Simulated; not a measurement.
# Yb2Tl2, r2SCAN +U: a self-consistent calculation at fixed positions

Program: an electronic-structure code (development build), plane waves with its own PAW datasets. The cell matches entry 1527557 of the Crystallography Open Database, at 1.044 times its volume per atom.

## Input

Lengths are in Å, energies in eV and positions fractional. Keys for the starting density, mixing and convergence are left out.

```yaml
crystal:
  lattice:
    - [7.76200887, 0.0, 0.0]
    - [0.0, 3.88100443, 0.0]
    - [0.0, 0.0, 3.88100443]
  atoms:
    - { symbol: Yb, position: [0.25, 0.5, 0.5] }
    - { symbol: Yb, position: [0.75, 0.5, 0.5] }
    - { symbol: Tl, position: [0.0, 0.0, 0.0] }
    - { symbol: Tl, position: [0.5, 0.0, 0.0] }
kpoints:
  mp_grid: { grid: [3, 5, 5], shift: [0.5, 0.5, 0.5] }
magnetization:
  spin_polarized: true
scf:
  occupations: { method: fermi_dirac }
hamiltonian:
  pseudopotentials: { kind: paw }
  xc: r2scan
  hubbard:
    projectors: all-electron-ortho-atomic
    sites: [{ species: Yb, l: f, u_eff: 5.27 }]
basis:
  ecutwfc: 500
```

## Result

- Free energy: -50530.3397 eV per cell, -12632.5849 eV per atom (its zero depends on the PAW datasets)
- Energy extrapolated to zero smearing: -50530.3006 eV per cell
- Valence electrons: 74
- k-points at the start of the run: 12
- Spin: collinear, with every site's spin moment under 0.01 μB

Electrons near each atom are the smooth valence density's integral over a sphere (radii in Å: Yb 1.40, Tl 1.40). The spheres may overlap, only waves up to 11 Å⁻¹ are summed, and the values aren't ionic charges.

| Atom | Electrons |
|---|---|
| Yb 1 | 22.07 |
| Yb 2 | 22.07 |
| Tl 3 | 11.36 |
| Tl 4 | 11.36 |

Long-wave Fourier components of the smooth valence density, as its integral over the cell times exp(-iG·r), in electrons:

| h k l | d, Å | Re | Im |
|---|---|---|---|
| 2 0 0 | 3.881 | -19.9 | 0.00 |
| 0 0 1 | 3.881 | -19.9 | 0.00 |
| 0 1 0 | 3.881 | -19.9 | 0.00 |
| 2 0 1 | 2.744 | 43.7 | 0.00 |
| 2 0 -1 | 2.744 | 43.7 | 0.00 |
| 2 1 0 | 2.744 | 43.7 | 0.00 |
| 2 -1 0 | 2.744 | 43.7 | 0.00 |
| 0 1 1 | 2.744 | 43.7 | 0.00 |
| 0 1 -1 | 2.744 | 43.7 | 0.00 |
| 2 1 1 | 2.241 | -17.9 | 0.00 |
| 2 1 -1 | 2.241 | -17.9 | 0.00 |
| 2 -1 1 | 2.241 | -17.9 | 0.00 |
| 2 -1 -1 | 2.241 | -17.9 | 0.00 |
| 4 0 0 | 1.940 | 30.5 | 0.00 |

This state isn't known to be the ground state.
